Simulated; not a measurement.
# Ti2Ga2Co4, a composed functional: a self-consistent calculation at fixed positions

Program: an electronic-structure code (development build), plane waves with its own PAW datasets. The cell is strained, with displaced atoms. It was generated, and needn't be a real material.

## Input

Lengths are in Å, energies in eV and positions fractional. Keys for the starting density, mixing and convergence are left out.

```yaml
crystal:
  lattice:
    - [-3.049325, 0.056766, 3.033099]
    - [2.87504, 0.001348, 2.858814]
    - [-0.055418, 5.895475, 0.058114]
  atoms:
    - { symbol: Ti, position: [0.996098, 0.989166, 0.490467] }
    - { symbol: Ti, position: [0.497847, 0.51674, 0.023848] }
    - { symbol: Ga, position: [0.001815, 0.980802, 0.980487] }
    - { symbol: Ga, position: [0.516916, 0.518893, 0.497292] }
    - { symbol: Co, position: [0.00989, 0.490342, 0.247942] }
    - { symbol: Co, position: [0.487406, 0.997908, 0.76472] }
    - { symbol: Co, position: [0.006501, 0.510627, 0.752267] }
    - { symbol: Co, position: [0.484892, 0.998809, 0.242047] }
kpoints:
  mp_grid: { grid: [4, 5, 3], shift: [0.5, 0.5, 0.0] }
magnetization:
  spin_polarized: false
scf:
  occupations: { method: fermi_dirac }
  lower_state_search: "off"
hamiltonian:
  pseudopotentials: { kind: paw }
  xc: { exchange: pbe, correlation: vwn5 }
basis:
  ecutwfc: 420
```

## Result

- Free energy: -33306.2100 eV per cell, -4163.2762 eV per atom (its zero depends on the PAW datasets)
- Energy extrapolated to zero smearing: -33306.0910 eV per cell
- Valence electrons: 118
- k-points at the start of the run: 30
- Spin: not polarised

Electrons near each atom are the smooth valence density's integral over a sphere (radii in Å: Ti 1.40, Ga 1.40, Co 1.39). The spheres may overlap, only waves up to 11 Å⁻¹ are summed, and the values aren't ionic charges.

| Atom | Electrons |
|---|---|
| Ti 1 | 11.18 |
| Ti 2 | 11.26 |
| Ga 3 | 12.54 |
| Ga 4 | 12.46 |
| Co 5 | 16.99 |
| Co 6 | 16.89 |
| Co 7 | 16.91 |
| Co 8 | 17.02 |

Long-wave Fourier components of the smooth valence density, as the integral over the cell of the density times exp(-iG·r), in electrons:

| h k l | d, Å | Re | Im |
|---|---|---|---|
| 0 0 1 | 5.894 | 2.48 | -0.98 |
| 1 0 0 | 4.300 | 0.12 | -2.94 |
| 0 1 0 | 4.054 | 0.07 | 4.46 |
| 1 0 1 | 3.519 | 1.24 | 0.50 |
| 1 0 -1 | 3.430 | 2.26 | -3.77 |
| 0 1 1 | 3.342 | 3.16 | 2.33 |
| 0 1 -1 | 3.339 | 6.66 | -1.69 |
| 1 -1 0 | 2.958 | -17.7 | -1.26 |
| 0 0 2 | 2.947 | -18.1 | 2.33 |
| 1 1 0 | 2.942 | -17.9 | -2.11 |
| 1 -1 1 | 2.663 | -0.48 | -0.80 |
| 1 1 1 | 2.652 | -3.54 | 1.09 |
| 1 -1 -1 | 2.625 | -3.96 | 0.28 |
| 1 1 -1 | 2.612 | -0.36 | 1.83 |

This state isn't known to be the ground state. Spin polarisation was switched off, and a magnetic state may lie much lower.
